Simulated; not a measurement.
# Sn2Mo, r2SCAN: a self-consistent calculation at fixed positions

Program: an electronic-structure code (development build), plane waves with its own PAW datasets. The cell is a known structure type with other elements put in, at an estimated volume. It was generated, and needn't be a real material.

## Input

Lengths are in Å, energies in eV and positions fractional. Keys for the starting density, mixing and convergence are left out.

```yaml
crystal:
  lattice:
    - [0.0, 3.63448, 0.0]
    - [3.63448, 0.0, 0.0]
    - [1.81724, 1.81724, -4.483985]
  atoms:
    - { symbol: Sn, position: [0.3333, 0.3333, 0.3334] }
    - { symbol: Sn, position: [0.6667, 0.6667, 0.6666] }
    - { symbol: Mo, position: [0.0, 0.0, 0.0] }
kpoints:
  mp_grid: { grid: [5, 5, 4], shift: [0.0, 0.0, 0.0] }
magnetization:
  spin_polarized: false
scf:
  occupations: { method: fermi_dirac, width: 0.0254 }
  lower_state_search: "off"
hamiltonian:
  pseudopotentials: { kind: paw }
  xc: r2scan
basis:
  ecutwfc: 500
```

## Result

- Free energy: -17044.2873 eV per cell, -5681.4291 eV per atom (its zero depends on the PAW datasets)
- Energy extrapolated to zero smearing: -17044.2862 eV per cell
- Valence electrons: 42
- k-points at the start of the run: 33
- Spin: not polarised

Electrons near each atom are the smooth valence density's integral over a sphere (radii in Å: Sn 1.40, Mo 1.40). The spheres may overlap, only waves up to 11 Å⁻¹ are summed, and the values aren't ionic charges.

| Atom | Electrons |
|---|---|
| Sn 1 | 12.40 |
| Sn 2 | 12.40 |
| Mo 3 | 12.51 |

Long-wave Fourier components of the smooth valence density, as the integral over the cell of the density times exp(-iG·r), in electrons:

| h k l | d, Å | Re | Im |
|---|---|---|---|
| 0 0 1 | 4.484 | -0.11 | 0.00 |
| 0 1 0 | 3.368 | -0.31 | 0.00 |
| 0 1 1 | 3.368 | -0.31 | 0.00 |
| 1 0 0 | 3.368 | -0.31 | 0.00 |
| 1 0 1 | 3.368 | -0.31 | 0.00 |
| 1 1 1 | 2.570 | 20.5 | 0.00 |
| 1 -1 0 | 2.570 | 20.5 | 0.00 |
| 0 1 2 | 2.309 | 17.9 | 0.00 |
| 0 1 -1 | 2.309 | 17.9 | 0.00 |
| 1 0 2 | 2.309 | 17.9 | 0.00 |
| 1 0 -1 | 2.309 | 17.9 | 0.00 |
| 0 0 2 | 2.242 | -0.92 | 0.00 |
| 1 1 0 | 2.230 | -0.84 | 0.00 |
| 1 1 2 | 2.230 | -0.84 | 0.00 |

This state isn't known to be the ground state.
